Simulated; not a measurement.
# F2Ti2S2, a composed functional: a self-consistent calculation at fixed positions

Program: an electronic-structure code (development build), plane waves with its own PAW datasets. The cell is a known structure type with other elements put in, at an estimated volume. It was generated, and needn't be a real material.

## Input

Lengths are in Å, energies in eV and positions fractional. Keys for the starting density, mixing and convergence are left out.

```yaml
crystal:
  lattice:
    - [3.520816, 0.0, 0.0]
    - [0.0, 3.140235, 0.0]
    - [0.0, 0.0, 8.000229]
  atoms:
    - { symbol: F, position: [0.0, 0.0, 0.97] }
    - { symbol: F, position: [0.5, 0.5, 0.03] }
    - { symbol: Ti, position: [0.0, 0.5, 0.08] }
    - { symbol: Ti, position: [0.5, 0.0, 0.92] }
    - { symbol: S, position: [0.0, 0.0, 0.315] }
    - { symbol: S, position: [0.5, 0.5, 0.685] }
kpoints:
  mp_grid: { grid: [3, 4, 1], shift: [0, 0, 0] }
magnetization:
  spin_polarized: false
scf:
  occupations: { method: fermi_dirac, width: 0.0295 }
hamiltonian:
  pseudopotentials: { kind: paw }
  xc: { exchange: pbe, correlation: pbe, exx: { coeff: 0.448 } }
basis:
  ecutwfc: 420
```

## Result

The hybrid ran on the mesh above. Its free energy and density were then corrected to a 5×6×3 mesh, by adding the change that a PBE run showed between the two meshes.

- Free energy: -8417.8908 eV per cell, -1402.9818 eV per atom (its zero depends on the PAW datasets)
- Valence electrons: 50
- k-points at the start of the run: 6
- Spin: not polarised

Electrons near each atom are the smooth valence density's integral over a sphere (radii in Å: F 0.96, Ti 1.40, S 1.32). The spheres may overlap, only waves up to 11 Å⁻¹ are summed, and the values aren't ionic charges.

| Atom | Electrons |
|---|---|
| F 1 | 7.19 |
| F 2 | 7.19 |
| Ti 3 | 13.05 |
| Ti 4 | 13.05 |
| S 5 | 5.24 |
| S 6 | 5.24 |

Long-wave Fourier components of the smooth valence density, as its integral over the cell times exp(-iG·r), in electrons:

| h k l | d, Å | Re | Im |
|---|---|---|---|
| 0 0 1 | 8.000 | 27.9 | 0.00 |
| 0 0 2 | 4.000 | 15.0 | 0.00 |
| 1 0 1 | 3.223 | 0.00 | -10.8 |
| 1 0 -1 | 3.223 | 0.00 | 10.8 |
| 0 1 1 | 2.923 | 0.00 | 4.16 |
| 0 1 -1 | 2.923 | 0.00 | -4.16 |
| 0 0 3 | 2.667 | 13.0 | 0.00 |
| 1 0 2 | 2.643 | 0.00 | -4.77 |
| 1 0 -2 | 2.643 | 0.00 | 4.77 |
| 0 1 2 | 2.470 | 0.00 | 16.2 |
| 0 1 -2 | 2.470 | 0.00 | -16.2 |
| 1 1 0 | 2.344 | 0.58 | 0.00 |
| 1 -1 0 | 2.344 | 0.58 | 0.00 |
| 1 1 1 | 2.249 | -1.89 | 0.00 |

A later search on this cell and these settings reached a state 20 meV per atom lower, so the state above isn't the ground state.
